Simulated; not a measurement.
# Ag2F8Au2, a composed functional: a self-consistent calculation at fixed positions

Program: an electronic-structure code (development build), plane waves with its own PAW datasets. The cell is a known structure type with other elements put in, at an estimated volume, with no exact symmetry. It was generated, and needn't be a real material.

## Input

Lengths are in Å, energies in eV and positions fractional. Keys for the starting density, mixing and convergence are left out.

```yaml
crystal:
  lattice:
    - [0.01753052, 5.82131956, -0.11097085]
    - [5.76296895, 0.01753052, -0.14723317]
    - [3.02775434, 3.02306298, -5.67701737]
  atoms:
    - { symbol: Ag, position: [0.270107, 0.259816, 0.487904] }
    - { symbol: Ag, position: [0.753606, 0.760803, 0.491842] }
    - { symbol: F, position: [0.545748, 0.054807, 0.233717] }
    - { symbol: F, position: [0.046409, 0.212372, 0.225368] }
    - { symbol: F, position: [0.206499, 0.721733, 0.242292] }
    - { symbol: F, position: [0.724708, 0.549118, 0.238771] }
    - { symbol: F, position: [0.947056, 0.779068, 0.764161] }
    - { symbol: F, position: [0.453971, 0.955513, 0.75034] }
    - { symbol: F, position: [0.290931, 0.447717, 0.764263] }
    - { symbol: F, position: [0.784083, 0.292084, 0.763189] }
    - { symbol: Au, position: [0.503602, 0.990826, 0.999693] }
    - { symbol: Au, position: [0.986517, 0.480977, 0.016894] }
kpoints:
  mp_grid: { grid: [4, 4, 3], shift: [0.0, 0.0, 0.0] }
magnetization:
  spin_polarized: false
scf:
  occupations: { method: tetrahedron }
  lower_state_search: "off"
hamiltonian:
  pseudopotentials: { kind: paw }
  xc: { exchange: { rpw86: 0.56, pbe: 0.44 }, correlation: pbe }
basis:
  ecutwfc: 420
```

## Result

- Free energy: -48108.6231 eV per cell, -4009.0519 eV per atom (its zero depends on the PAW datasets)
- Valence electrons: 132
- k-points at the start of the run: 26
- Spin: not polarised

Electrons near each atom are the smooth valence density's integral over a sphere (radii in Å: Ag 1.40, F 0.96, Au 1.40). The spheres may overlap, only waves up to 11 Å⁻¹ are summed, and the values aren't ionic charges.

| Atom | Electrons |
|---|---|
| Ag 1 | 17.69 |
| Ag 2 | 17.71 |
| F 3 | 6.66 |
| F 4 | 6.82 |
| F 5 | 6.75 |
| F 6 | 6.75 |
| F 7 | 6.68 |
| F 8 | 6.65 |
| F 9 | 6.67 |
| F 10 | 6.72 |
| Au 11 | 18.36 |
| Au 12 | 18.67 |

Long-wave Fourier components of the smooth valence density, as the integral over the cell of the density times exp(-iG·r), in electrons:

| h k l | d, Å | Re | Im |
|---|---|---|---|
| 0 0 1 | 5.540 | 3.06 | -3.59 |
| 1 0 1 | 5.232 | 1.93 | -0.85 |
| 0 1 1 | 5.217 | -0.63 | -0.84 |
| 1 0 0 | 5.073 | -1.37 | 2.24 |
| 0 1 0 | 5.007 | 0.07 | -1.24 |
| 1 1 1 | 4.102 | -10.2 | -4.62 |
| 1 -1 0 | 4.083 | -10.5 | -0.39 |
| 1 1 2 | 3.399 | -54.2 | 0.90 |
| 1 -1 -1 | 3.301 | -51.2 | 1.89 |
| 1 -1 1 | 3.272 | -51.9 | 2.04 |
| 1 1 0 | 3.203 | -51.7 | 0.99 |
| 0 1 2 | 3.182 | -0.15 | 0.30 |
| 1 0 2 | 3.172 | -1.06 | -1.45 |
| 1 0 -1 | 3.066 | 2.27 | 3.36 |

This state isn't known to be the ground state.
